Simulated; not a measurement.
# Sc3OsC3, r2SCAN: a self-consistent calculation at fixed positions

Program: an electronic-structure code (development build), plane waves with its own PAW datasets. The cell is a crystal's, with a point defect. It was generated, and needn't be a real material.

## Input

Lengths are in Å, energies in eV and positions fractional. Keys for the starting density, mixing and convergence are left out.

```yaml
crystal:
  lattice:
    - [0.033057, 4.51485, -0.069136]
    - [3.329353, 0.024553, -0.036985]
    - [1.749888, 2.365062, -5.993984]
  atoms:
    - { symbol: Sc, position: [0.498885, 0.007704, 0.996109] }
    - { symbol: Sc, position: [0.188977, 0.224865, 0.619103] }
    - { symbol: Sc, position: [0.817033, 0.809743, 0.381389] }
    - { symbol: Os, position: [0.007324, 0.499434, 0.013087] }
    - { symbol: C, position: [0.533152, 0.363519, 0.253522] }
    - { symbol: C, position: [0.212877, 0.383622, 0.258111] }
    - { symbol: C, position: [0.47917, 0.63269, 0.742819] }
kpoints:
  mp_grid: { grid: [4, 6, 3], shift: [0.5, 0.0, 0.5] }
magnetization:
  spin_polarized: false
scf:
  occupations: { method: fermi_dirac }
  lower_state_search: "off"
hamiltonian:
  pseudopotentials: { kind: paw }
  xc: r2scan
basis:
  ecutwfc: 500
```

## Result

- Free energy: -18576.9176 eV per cell, -2653.8454 eV per atom (its zero depends on the PAW datasets)
- Energy extrapolated to zero smearing: -18576.8652 eV per cell
- Valence electrons: 61
- k-points at the start of the run: 36
- Spin: not polarised

Electrons near each atom are the smooth valence density's integral over a sphere (radii in Å: Sc 1.40, Os 1.40, C 1.06). The spheres may overlap, only waves up to 11 Å⁻¹ are summed, and the values aren't ionic charges.

| Atom | Electrons |
|---|---|
| Sc 1 | 9.97 |
| Sc 2 | 9.79 |
| Sc 3 | 9.91 |
| Os 4 | 15.22 |
| C 5 | 4.23 |
| C 6 | 4.27 |
| C 7 | 3.73 |

Long-wave Fourier components of the smooth valence density, as its integral over the cell times exp(-iG·r), in electrons:

| h k l | d, Å | Re | Im |
|---|---|---|---|
| 0 0 1 | 5.938 | 8.95 | -4.31 |
| 1 0 1 | 4.263 | 7.59 | -2.66 |
| 1 0 0 | 4.176 | 4.63 | -3.41 |
| 0 1 1 | 3.224 | -2.11 | 1.85 |
| 0 1 0 | 3.187 | -4.70 | -2.49 |
| 1 0 2 | 3.023 | -4.40 | 0.38 |
| 0 0 2 | 2.969 | 9.05 | -1.00 |
| 1 0 -1 | 2.931 | -6.92 | 1.48 |
| 1 1 1 | 2.697 | 1.54 | 1.23 |
| 1 -1 0 | 2.661 | 0.89 | 2.81 |
| 0 1 2 | 2.576 | -7.73 | 3.50 |
| 0 1 -1 | 2.520 | -6.65 | -1.30 |
| 1 1 2 | 2.490 | -21.3 | 1.11 |
| 1 -1 1 | 2.429 | -22.1 | -1.08 |

This state isn't known to be the ground state.
